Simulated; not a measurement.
# Mg2B2O6, r2SCAN: a self-consistent calculation at fixed positions

Program: an electronic-structure code (development build), plane waves with its own PAW datasets. The cell is a known structure type with other elements put in, then strained and with its atoms displaced. It was generated, and needn't be a real material.

## Input

Lengths are in Å, energies in eV and positions fractional. Keys for the starting density, mixing and convergence are left out.

```yaml
crystal:
  lattice:
    - [4.942524, 0.207363, 0.122496]
    - [2.272956, -4.62969, 0.246769]
    - [-0.123594, 0.195733, -5.223546]
  atoms:
    - { symbol: Mg, position: [0.413606, 0.137609, 0.006749] }
    - { symbol: Mg, position: [0.571078, 0.843304, 0.506428] }
    - { symbol: B, position: [0.048724, 0.861633, 0.006404] }
    - { symbol: B, position: [0.926723, 0.144629, 0.475024] }
    - { symbol: O, position: [0.233814, 0.006847, 0.735909] }
    - { symbol: O, position: [0.738818, 0.00718, 0.241922] }
    - { symbol: O, position: [0.736553, 0.014616, 0.745869] }
    - { symbol: O, position: [0.277718, 0.994952, 0.228725] }
    - { symbol: O, position: [0.227584, 0.541867, 0.990581] }
    - { symbol: O, position: [0.751594, 0.4853, 0.460058] }
kpoints:
  mp_grid: { grid: [4, 4, 4], shift: [0.5, 0.5, 0.0] }
magnetization:
  spin_polarized: false
scf:
  occupations: { method: fermi_dirac }
  lower_state_search: "off"
hamiltonian:
  pseudopotentials: { kind: paw }
  xc: r2scan
basis:
  ecutwfc: 500
```

## Result

- Free energy: -7573.4291 eV per cell, -757.3429 eV per atom (its zero depends on the PAW datasets)
- Energy extrapolated to zero smearing: -7573.2723 eV per cell
- Valence electrons: 62
- k-points at the start of the run: 32
- Spin: not polarised

Electrons near each atom are the smooth valence density's integral over a sphere (radii in Å: Mg 1.40, B 1.15, O 0.95). The spheres may overlap, only waves up to 11 Å⁻¹ are summed, and the values aren't ionic charges.

| Atom | Electrons |
|---|---|
| Mg 1 | 10.93 |
| Mg 2 | 10.91 |
| B 3 | 2.73 |
| B 4 | 2.50 |
| O 5 | 5.62 |
| O 6 | 5.69 |
| O 7 | 5.63 |
| O 8 | 5.72 |
| O 9 | 5.63 |
| O 10 | 5.66 |

Long-wave Fourier components of the smooth valence density, as its integral over the cell times exp(-iG·r), in electrons:

| h k l | d, Å | Re | Im |
|---|---|---|---|
| 0 0 1 | 5.206 | 0.56 | -1.44 |
| 0 1 0 | 4.710 | 23.1 | 0.67 |
| 1 0 0 | 4.528 | -11.6 | -0.31 |
| 1 1 0 | 4.217 | -11.1 | -1.42 |
| 0 1 -1 | 3.640 | 1.38 | -9.04 |
| 1 0 -1 | 3.435 | -0.41 | -18.7 |
| 1 1 -1 | 3.416 | 0.65 | 15.9 |
| 1 0 1 | 3.398 | 2.21 | -16.6 |
| 0 1 1 | 3.362 | 0.96 | -7.60 |
| 1 1 1 | 3.154 | -1.82 | 16.9 |
| 1 -1 0 | 2.758 | -5.27 | -0.29 |
| 0 0 2 | 2.603 | 6.27 | -0.98 |
| 1 2 0 | 2.549 | -4.78 | -0.22 |
| 1 -1 1 | 2.479 | -2.91 | -5.99 |

This state isn't known to be the ground state.
